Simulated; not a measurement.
# La2Co2O3Se2, PBE +U: a self-consistent calculation at fixed positions

Program: an electronic-structure code (development build), plane waves with its own PAW datasets. The cell is a slab in vacuum. It was generated, and needn't be a real material.

## Input

Lengths are in Å, energies in eV and positions fractional. Keys for the starting density, mixing and convergence are left out.

```yaml
crystal:
  lattice:
    - [4.110985, 0.0, 0.0]
    - [-2.123694, -9.461255, 0.0]
    - [0.0, 0.0, 20.28149551]
  atoms:
    - { symbol: La, position: [0.341682, 0.627319, 0.41910124] }
    - { symbol: La, position: [0.653818, 0.440841, 0.54554003] }
    - { symbol: Co, position: [0.446802, 0.045782, 0.48588229], spin: 3.0 }
    - { symbol: Co, position: [0.020063, 0.08802, 0.58051487], spin: -3.0 }
    - { symbol: O, position: [0.255327, 0.544191, 0.53667638] }
    - { symbol: O, position: [0.782854, 0.506029, 0.43656842] }
    - { symbol: O, position: [0.469944, 0.072469, 0.58089876] }
    - { symbol: Se, position: [0.878586, 0.852428, 0.5112628] }
    - { symbol: Se, position: [0.080285, 0.186366, 0.46463956] }
kpoints:
  mp_grid: { grid: [5, 2, 1], shift: [0.0, 0.0, 0.0] }
magnetization:
  spin_polarized: true
scf:
  occupations: { method: fermi_dirac }
hamiltonian:
  pseudopotentials: { kind: paw }
  xc: pbe
  hubbard:
    projectors: all-electron-ortho-atomic
    sites: [{ species: Co, l: d, u: 6.33, j: 0.4 }]
efield:
  axis: 3
  dipole_correction: true
basis:
  ecutwfc: 420
```

## Result

- Free energy: -35393.3600 eV per cell, -3932.5956 eV per atom (its zero depends on the PAW datasets)
- Energy extrapolated to zero smearing: -35393.3381 eV per cell
- Valence electrons: 106
- k-points at the start of the run: 6
- Spin: collinear
- Total spin moment of the cell: about -0.1 μB

Electrons near each atom are the smooth valence density's integral over a sphere (radii in Å: La 1.40, Co 1.39, O 0.95, Se 1.40). The spheres may overlap, only waves up to 11 Å⁻¹ are summed, and the values aren't ionic charges. The spin moments are the program's own, from other spheres that don't overlap.

| Atom | Electrons | Spin moment, μB |
|---|---|---|
| La 1 | 8.17 | 0.00 |
| La 2 | 8.33 | 0.00 |
| Co 3 | 16.36 | 2.37 |
| Co 4 | 16.26 | -2.38 |
| O 5 | 5.67 | 0.00 |
| O 6 | 5.62 | 0.00 |
| O 7 | 5.62 | 0.01 |
| Se 8 | 14.94 | -0.01 |
| Se 9 | 15.14 | -0.02 |

Long-wave Fourier components of the smooth valence density, as its integral over the cell times exp(-iG·r), in electrons:

| h k l | d, Å | Re | Im |
|---|---|---|---|
| 0 0 1 | 20.282 | -99.1 | 4.11 |
| 0 0 2 | 10.141 | 80.4 | -6.92 |
| 0 1 0 | 9.461 | 23.0 | -12.5 |
| 0 1 1 | 8.574 | -17.4 | 20.4 |
| 0 1 -1 | 8.574 | -26.8 | 2.46 |
| 0 1 2 | 6.918 | 12.6 | -22.8 |
| 0 1 -2 | 6.918 | 26.5 | 6.00 |
| 0 0 3 | 6.761 | -55.4 | 7.41 |
| 0 1 3 | 5.501 | -10.6 | 18.3 |
| 0 1 -3 | 5.501 | -21.7 | -10.2 |
| 0 0 4 | 5.070 | 30.3 | -5.13 |
| 0 2 0 | 4.731 | 23.9 | -27.6 |
| 0 2 1 | 4.607 | -21.2 | 30.0 |
| 0 2 -1 | 4.607 | -22.6 | 18.4 |

This state isn't known to be the ground state.
